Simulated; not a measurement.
# PbSe, r2SCAN: a self-consistent calculation at fixed positions

Program: an electronic-structure code (development build), plane waves with its own PAW datasets. The cell is a known structure type with other elements put in, then strained and with its atoms displaced. It was generated, and needn't be a real material.

## Input

Lengths are in Å, energies in eV and positions fractional. Keys for the starting density, mixing and convergence are left out.

```yaml
crystal:
  lattice:
    - [-0.018305, 3.202312, 3.23833]
    - [3.17344, 0.005405, 3.21462]
    - [3.185864, 3.191027, -0.007019]
  atoms:
    - { symbol: Pb, position: [0.004188, 0.987427, 0.051383] }
    - { symbol: Se, position: [0.294359, 0.196073, 0.274858] }
kpoints:
  mp_grid: { grid: [5, 5, 5], shift: [0.0, 0.5, 0.5] }
magnetization:
  spin_polarized: false
scf:
  occupations: { method: gaussian, width: 0.2858 }
  lower_state_search: "off"
hamiltonian:
  pseudopotentials: { kind: paw }
  xc: r2scan
basis:
  ecutwfc: 500
```

## Result

- Free energy: -17399.3365 eV per cell, -8699.6682 eV per atom (its zero depends on the PAW datasets)
- Energy extrapolated to zero smearing: -17399.3346 eV per cell
- Valence electrons: 30
- k-points at the start of the run: 63
- Spin: not polarised

Electrons near each atom are the smooth valence density's integral over a sphere (radii in Å: Pb 1.40, Se 1.40). The spheres may overlap, only waves up to 11 Å⁻¹ are summed, and the values aren't ionic charges.

| Atom | Electrons |
|---|---|
| Pb 1 | 12.02 |
| Se 2 | 15.13 |

Long-wave Fourier components of the smooth valence density, as its integral over the cell times exp(-iG·r), in electrons:

| h k l | d, Å | Re | Im |
|---|---|---|---|
| 1 0 0 | 3.720 | 5.57 | -12.2 |
| 0 0 1 | 3.703 | 6.59 | -15.0 |
| 1 1 1 | 3.692 | 9.81 | 9.93 |
| 0 1 0 | 3.684 | 13.0 | -10.9 |
| 1 1 0 | 3.230 | -3.37 | -0.26 |
| 1 0 1 | 3.194 | -2.80 | 2.05 |
| 0 1 1 | 3.189 | -3.42 | -3.95 |
| 1 0 -1 | 2.280 | 13.8 | 0.47 |
| 2 1 1 | 2.277 | 13.3 | -4.77 |
| 0 1 -1 | 2.265 | 12.6 | 6.23 |
| 1 -1 0 | 2.259 | 12.3 | -5.61 |
| 1 2 1 | 2.258 | 13.6 | 1.10 |
| 1 1 2 | 2.255 | 12.8 | -5.10 |
| 2 1 0 | 1.952 | 5.74 | 7.47 |

This state isn't known to be the ground state.
